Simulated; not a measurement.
# Au4In2Sm2, PBE: a self-consistent calculation at fixed positions

Program: an electronic-structure code (development build), plane waves with its own PAW datasets. The cell is strained, with displaced atoms. It was generated, and needn't be a real material.

## Input

Lengths are in Å, energies in eV and positions fractional. Keys for the starting density, mixing and convergence are left out.

```yaml
crystal:
  lattice:
    - [-3.419904, -0.000704, 3.426011]
    - [3.439465, 0.0015, 3.445572]
    - [0.002204, 6.87106, 0.000797]
  atoms:
    - { symbol: Au, position: [0.977982, 0.46949, 0.244756] }
    - { symbol: Au, position: [0.499853, 0.027843, 0.722073] }
    - { symbol: Au, position: [0.978028, 0.515056, 0.730564] }
    - { symbol: Au, position: [0.48568, 0.999364, 0.283081] }
    - { symbol: In, position: [0.010174, 0.038192, 0.003831] }
    - { symbol: In, position: [0.532432, 0.517102, 0.479828] }
    - { symbol: Sm, position: [0.991271, 0.998639, 0.499401] }
    - { symbol: Sm, position: [0.471939, 0.495847, 0.011258] }
kpoints:
  mp_grid: { grid: [4, 4, 3], shift: [0.5, 0.0, 0.0] }
magnetization:
  spin_polarized: false
scf:
  occupations: { method: fermi_dirac }
  lower_state_search: "off"
hamiltonian:
  pseudopotentials: { kind: paw }
  xc: pbe
basis:
  ecutwfc: 420
```

## Result

- Free energy: -80277.2186 eV per cell, -10034.6523 eV per atom (its zero depends on the PAW datasets)
- Energy extrapolated to zero smearing: -80276.4478 eV per cell
- Valence electrons: 134
- k-points at the start of the run: 24
- Spin: not polarised

Electrons near each atom are the smooth valence density's integral over a sphere (radii in Å: Au 1.40, In 1.40, Sm 1.40). The spheres may overlap, only waves up to 11 Å⁻¹ are summed, and the values aren't ionic charges.

| Atom | Electrons |
|---|---|
| Au 1 | 18.03 |
| Au 2 | 17.93 |
| Au 3 | 17.93 |
| Au 4 | 18.01 |
| In 5 | 11.52 |
| In 6 | 11.63 |
| Sm 7 | 13.93 |
| Sm 8 | 13.79 |

Long-wave Fourier components of the smooth valence density, as its integral over the cell times exp(-iG·r), in electrons:

| h k l | d, Å | Re | Im |
|---|---|---|---|
| 0 0 1 | 6.871 | -8.03 | -2.77 |
| 0 1 0 | 4.868 | -0.09 | -5.72 |
| 1 0 0 | 4.841 | 0.16 | 2.83 |
| 0 1 1 | 3.974 | -9.24 | -1.95 |
| 0 1 -1 | 3.971 | -6.23 | -4.87 |
| 1 0 -1 | 3.958 | 1.99 | -6.28 |
| 1 0 1 | 3.957 | -0.28 | -3.46 |
| 1 1 0 | 3.436 | -15.9 | -6.26 |
| 0 0 2 | 3.436 | -13.9 | -2.86 |
| 1 -1 0 | 3.430 | -15.5 | -3.14 |
| 1 1 1 | 3.073 | -1.29 | -1.22 |
| 1 1 -1 | 3.073 | 12.2 | 3.34 |
| 1 -1 -1 | 3.069 | 0.90 | 5.28 |
| 1 -1 1 | 3.068 | 9.86 | 2.53 |

This state isn't known to be the ground state.
